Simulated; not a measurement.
# F4Bi4, PBE: a self-consistent calculation at fixed positions

Program: an electronic-structure code (development build), plane waves with its own PAW datasets. The cell is a known structure type with other elements put in, then strained and with its atoms displaced. It was generated, and needn't be a real material.

## Input

Lengths are in Å, energies in eV and positions fractional. Keys for the starting density, mixing and convergence are left out.

```yaml
crystal:
  lattice:
    - [3.941685, 0.057956, -0.014704]
    - [-1.920651, 3.442102, 0.213421]
    - [-0.04918, 0.79587, 13.273306]
  atoms:
    - { symbol: F, position: [0.31935, 0.656173, 0.120517] }
    - { symbol: F, position: [0.676668, 0.340592, 0.62507] }
    - { symbol: F, position: [0.337841, 0.662273, 0.377456] }
    - { symbol: F, position: [0.682156, 0.335251, 0.875963] }
    - { symbol: Bi, position: [0.011149, 0.99032, 0.006833] }
    - { symbol: Bi, position: [0.020077, 0.019995, 0.499087] }
    - { symbol: Bi, position: [0.638542, 0.31893, 0.248214] }
    - { symbol: Bi, position: [0.309069, 0.674619, 0.747801] }
kpoints:
  mp_grid: { grid: [5, 5, 2], shift: [0.0, 0.5, 0.0] }
magnetization:
  spin_polarized: false
scf:
  occupations: { method: fermi_dirac }
  lower_state_search: "off"
hamiltonian:
  pseudopotentials: { kind: paw }
  xc: pbe
basis:
  ecutwfc: 420
```

## Result

- Free energy: -52815.9733 eV per cell, -6601.9967 eV per atom (its zero depends on the PAW datasets)
- Energy extrapolated to zero smearing: -52815.9272 eV per cell
- Valence electrons: 88
- k-points at the start of the run: 26
- Spin: not polarised

Electrons near each atom are the smooth valence density's integral over a sphere (radii in Å: F 0.96, Bi 1.40). The spheres may overlap, only waves up to 11 Å⁻¹ are summed, and the values aren't ionic charges.

| Atom | Electrons |
|---|---|
| F 1 | 6.62 |
| F 2 | 6.61 |
| F 3 | 6.61 |
| F 4 | 6.60 |
| Bi 5 | 12.50 |
| Bi 6 | 12.50 |
| Bi 7 | 12.51 |
| Bi 8 | 12.49 |

Long-wave Fourier components of the smooth valence density, as its integral over the cell times exp(-iG·r), in electrons:

| h k l | d, Å | Re | Im |
|---|---|---|---|
| 0 0 1 | 13.202 | 0.04 | -0.51 |
| 0 0 2 | 6.601 | 0.58 | -1.57 |
| 0 0 3 | 4.401 | 0.27 | -2.01 |
| 1 0 0 | 3.467 | -1.70 | -2.95 |
| 0 1 0 | 3.451 | -2.44 | -0.87 |
| 0 1 1 | 3.441 | -2.25 | 0.57 |
| 1 0 1 | 3.396 | 1.05 | 2.83 |
| 1 -1 0 | 3.379 | -3.91 | -2.18 |
| 1 -1 -1 | 3.327 | 0.00 | 1.72 |
| 1 0 -1 | 3.312 | 0.24 | -1.77 |
| 0 0 4 | 3.301 | 11.3 | -0.55 |
| 0 1 -1 | 3.246 | 1.63 | 1.90 |
| 1 -1 1 | 3.222 | -0.87 | -4.20 |
| 0 1 2 | 3.220 | 23.6 | -0.14 |

This state isn't known to be the ground state.
